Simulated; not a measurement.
# Mg2K2Pt2, PBE: a self-consistent calculation at fixed positions

Program: an electronic-structure code (development build), plane waves with its own PAW datasets. The cell is a known structure type with other elements put in, at an estimated volume. It was generated, and needn't be a real material.

## Input

Lengths are in Å, energies in eV and positions fractional. Keys for the starting density, mixing and convergence are left out.

```yaml
crystal:
  lattice:
    - [4.496524, 0.0, 0.0]
    - [0.0, 4.496524, 0.0]
    - [0.0, 0.0, 7.664274]
  atoms:
    - { symbol: Mg, position: [0.0, 0.0, 0.0] }
    - { symbol: Mg, position: [0.5, 0.5, 0.0] }
    - { symbol: K, position: [0.5, 0.0, 0.6456] }
    - { symbol: K, position: [0.0, 0.5, 0.3544] }
    - { symbol: Pt, position: [0.5, 0.0, 0.2001] }
    - { symbol: Pt, position: [0.0, 0.5, 0.7999] }
kpoints:
  mp_grid: { grid: [4, 4, 3], shift: [0.0, 0.0, 0.0] }
magnetization:
  spin_polarized: false
scf:
  occupations: { method: fermi_dirac, width: 0.1357 }
  lower_state_search: "off"
hamiltonian:
  pseudopotentials: { kind: paw }
  xc: pbe
basis:
  ecutwfc: 420
```

## Result

- Free energy: -31971.2012 eV per cell, -5328.5335 eV per atom (its zero depends on the PAW datasets)
- Energy extrapolated to zero smearing: -31971.1241 eV per cell
- Valence electrons: 74
- k-points at the start of the run: 12
- Spin: not polarised

Electrons near each atom are the smooth valence density's integral over a sphere (radii in Å: Mg 1.40, K 1.40, Pt 1.40). The spheres may overlap, only waves up to 11 Å⁻¹ are summed, and the values aren't ionic charges.

| Atom | Electrons |
|---|---|
| Mg 1 | 9.06 |
| Mg 2 | 9.06 |
| K 3 | 7.87 |
| K 4 | 7.87 |
| Pt 5 | 16.94 |
| Pt 6 | 16.94 |

Long-wave Fourier components of the smooth valence density, as its integral over the cell times exp(-iG·r), in electrons:

| h k l | d, Å | Re | Im |
|---|---|---|---|
| 0 0 1 | 7.664 | 19.2 | 0.00 |
| 0 1 1 | 3.878 | 0.00 | -15.6 |
| 0 1 -1 | 3.878 | 0.00 | 15.6 |
| 1 0 1 | 3.878 | 0.00 | 15.6 |
| 1 0 -1 | 3.878 | 0.00 | -15.6 |
| 0 0 2 | 3.832 | -8.88 | 0.00 |
| 1 1 0 | 3.179 | -19.0 | 0.00 |
| 1 -1 0 | 3.179 | -19.0 | 0.00 |
| 1 1 1 | 2.937 | 13.5 | 0.00 |
| 1 1 -1 | 2.937 | 13.5 | 0.00 |
| 1 -1 1 | 2.937 | 13.5 | 0.00 |
| 1 -1 -1 | 2.937 | 13.5 | 0.00 |
| 0 1 2 | 2.917 | 0.00 | -22.1 |
| 0 1 -2 | 2.917 | 0.00 | 22.1 |

This state isn't known to be the ground state.
